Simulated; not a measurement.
# Ca2Si4Rh4, r2SCAN: a self-consistent calculation at fixed positions

Program: an electronic-structure code (development build), plane waves with its own PAW datasets. The cell is a known structure type with other elements put in, then strained and with its atoms displaced. It was generated, and needn't be a real material.

## Input

Lengths are in Å, energies in eV and positions fractional. Keys for the starting density, mixing and convergence are left out.

```yaml
crystal:
  lattice:
    - [-0.0091, 4.988339, 3.131425]
    - [0.010431, -4.984726, 3.125702]
    - [5.69655, -0.013015, -3.127354]
  atoms:
    - { symbol: Ca, position: [0.996537, 0.007545, 0.987637] }
    - { symbol: Ca, position: [0.752586, 0.267756, 0.493817] }
    - { symbol: Si, position: [0.339307, 0.672687, 0.997815] }
    - { symbol: Si, position: [0.684142, 0.317909, 0.009944] }
    - { symbol: Si, position: [0.432378, 0.571782, 0.495717] }
    - { symbol: Si, position: [0.081543, 0.934893, 0.495385] }
    - { symbol: Rh, position: [0.381479, 0.367571, 0.738959] }
    - { symbol: Rh, position: [0.627706, 0.632526, 0.253917] }
    - { symbol: Rh, position: [0.384599, 0.895315, 0.762555] }
    - { symbol: Rh, position: [0.125242, 0.620758, 0.236889] }
kpoints:
  mp_grid: { grid: [4, 4, 3], shift: [0.5, 0.5, 0.5] }
magnetization:
  spin_polarized: false
scf:
  occupations: { method: fermi_dirac, width: 0.0928 }
  lower_state_search: "off"
hamiltonian:
  pseudopotentials: { kind: paw }
  xc: r2scan
basis:
  ecutwfc: 500
```

## Result

- Free energy: -31868.9464 eV per cell, -3186.8946 eV per atom (its zero depends on the PAW datasets)
- Energy extrapolated to zero smearing: -31868.8869 eV per cell
- Valence electrons: 104
- k-points at the start of the run: 24
- Spin: not polarised

Electrons near each atom are the smooth valence density's integral over a sphere (radii in Å: Ca 1.40, Si 1.40, Rh 1.40). The spheres may overlap, only waves up to 11 Å⁻¹ are summed, and the values aren't ionic charges.

| Atom | Electrons |
|---|---|
| Ca 1 | 8.37 |
| Ca 2 | 8.37 |
| Si 3 | 4.26 |
| Si 4 | 4.33 |
| Si 5 | 4.13 |
| Si 6 | 4.20 |
| Rh 7 | 16.88 |
| Rh 8 | 16.91 |
| Rh 9 | 16.85 |
| Rh 10 | 16.84 |

Long-wave Fourier components of the smooth valence density, as its integral over the cell times exp(-iG·r), in electrons:

| h k l | d, Å | Re | Im |
|---|---|---|---|
| 0 0 1 | 5.697 | 0.99 | -0.01 |
| 1 -1 0 | 4.987 | 0.18 | -1.34 |
| 1 0 -1 | 4.811 | -13.3 | 14.2 |
| 0 1 0 | 4.808 | -13.5 | 12.4 |
| 1 0 0 | 4.805 | -15.5 | -13.1 |
| 0 1 -1 | 4.799 | -14.4 | -15.0 |
| 1 -1 -1 | 3.760 | 2.91 | 0.66 |
| 1 -1 1 | 3.745 | 7.99 | 2.10 |
| 1 1 -1 | 3.129 | 0.11 | 1.26 |
| 1 0 -2 | 3.090 | 22.6 | 20.2 |
| 0 1 1 | 3.090 | 22.9 | 23.2 |
| 1 0 1 | 3.085 | 20.5 | -21.3 |
| 0 1 -2 | 3.083 | 19.1 | -23.4 |
| 0 0 2 | 2.849 | -26.3 | 0.27 |

This state isn't known to be the ground state.
